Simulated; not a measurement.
# S4Na2Cr2, PBEsol: a self-consistent calculation at fixed positions

Program: an electronic-structure code (development build), plane waves with its own PAW datasets. The cell is strained, with displaced atoms. It was generated, and needn't be a real material.

## Input

Lengths are in Å, energies in eV and positions fractional. Keys for the starting density, mixing and convergence are left out.

```yaml
crystal:
  lattice:
    - [5.250586, 3.067607, 0.018308]
    - [-1.718029, 3.011892, 0.010963]
    - [1.757021, 1.050002, 6.522586]
  atoms:
    - { symbol: S, position: [0.220246, 0.482605, 0.785338] }
    - { symbol: S, position: [0.7217, 0.021074, 0.798154] }
    - { symbol: S, position: [0.25754, 0.01624, 0.213815] }
    - { symbol: S, position: [0.739069, 0.435449, 0.221461] }
    - { symbol: Na, position: [0.9783, 0.520431, 0.546054] }
    - { symbol: Na, position: [0.503571, 0.974987, 0.491049] }
    - { symbol: Cr, position: [0.023988, 0.048638, 0.984123] }
    - { symbol: Cr, position: [0.523663, 0.48768, 0.978134] }
kpoints:
  mp_grid: { grid: [3, 5, 3], shift: [0.5, 0.5, 0.5] }
magnetization:
  spin_polarized: false
scf:
  occupations: { method: fermi_dirac }
  lower_state_search: "off"
hamiltonian:
  pseudopotentials: { kind: paw }
  xc: pbesol
basis:
  ecutwfc: 420
```

## Result

- Free energy: -13194.1024 eV per cell, -1649.2628 eV per atom (its zero depends on the PAW datasets)
- Energy extrapolated to zero smearing: -13193.9050 eV per cell
- Valence electrons: 70
- k-points at the start of the run: 23
- Spin: not polarised

Electrons near each atom are the smooth valence density's integral over a sphere (radii in Å: S 1.32, Na 1.40, Cr 1.40). The spheres may overlap, only waves up to 11 Å⁻¹ are summed, and the values aren't ionic charges.

| Atom | Electrons |
|---|---|
| S 1 | 5.50 |
| S 2 | 5.55 |
| S 3 | 5.29 |
| S 4 | 5.33 |
| Na 5 | 8.45 |
| Na 6 | 8.43 |
| Cr 7 | 13.49 |
| Cr 8 | 13.51 |

Long-wave Fourier components of the smooth valence density, as the integral over the cell of the density times exp(-iG·r), in electrons:

| h k l | d, Å | Re | Im |
|---|---|---|---|
| 0 0 1 | 6.516 | 13.7 | 4.68 |
| 1 0 0 | 5.796 | -0.60 | 1.26 |
| 1 0 1 | 5.177 | 0.02 | 1.72 |
| 1 0 -1 | 3.798 | 0.52 | -3.57 |
| 0 1 0 | 3.467 | -0.25 | -4.33 |
| 1 0 2 | 3.298 | -1.04 | -4.18 |
| 0 0 2 | 3.258 | 20.8 | 2.28 |
| 0 1 1 | 3.069 | -0.74 | -8.80 |
| 0 1 -1 | 3.053 | 0.23 | -2.97 |
| 2 0 1 | 3.007 | 4.49 | -3.52 |
| 1 1 0 | 2.986 | 4.34 | -5.53 |
| 1 -1 0 | 2.965 | 3.59 | -1.16 |
| 2 0 0 | 2.898 | 20.8 | -5.94 |
| 1 1 1 | 2.897 | 21.1 | -4.48 |

This state isn't known to be the ground state. Spin polarisation was switched off, and a magnetic state may lie much lower.
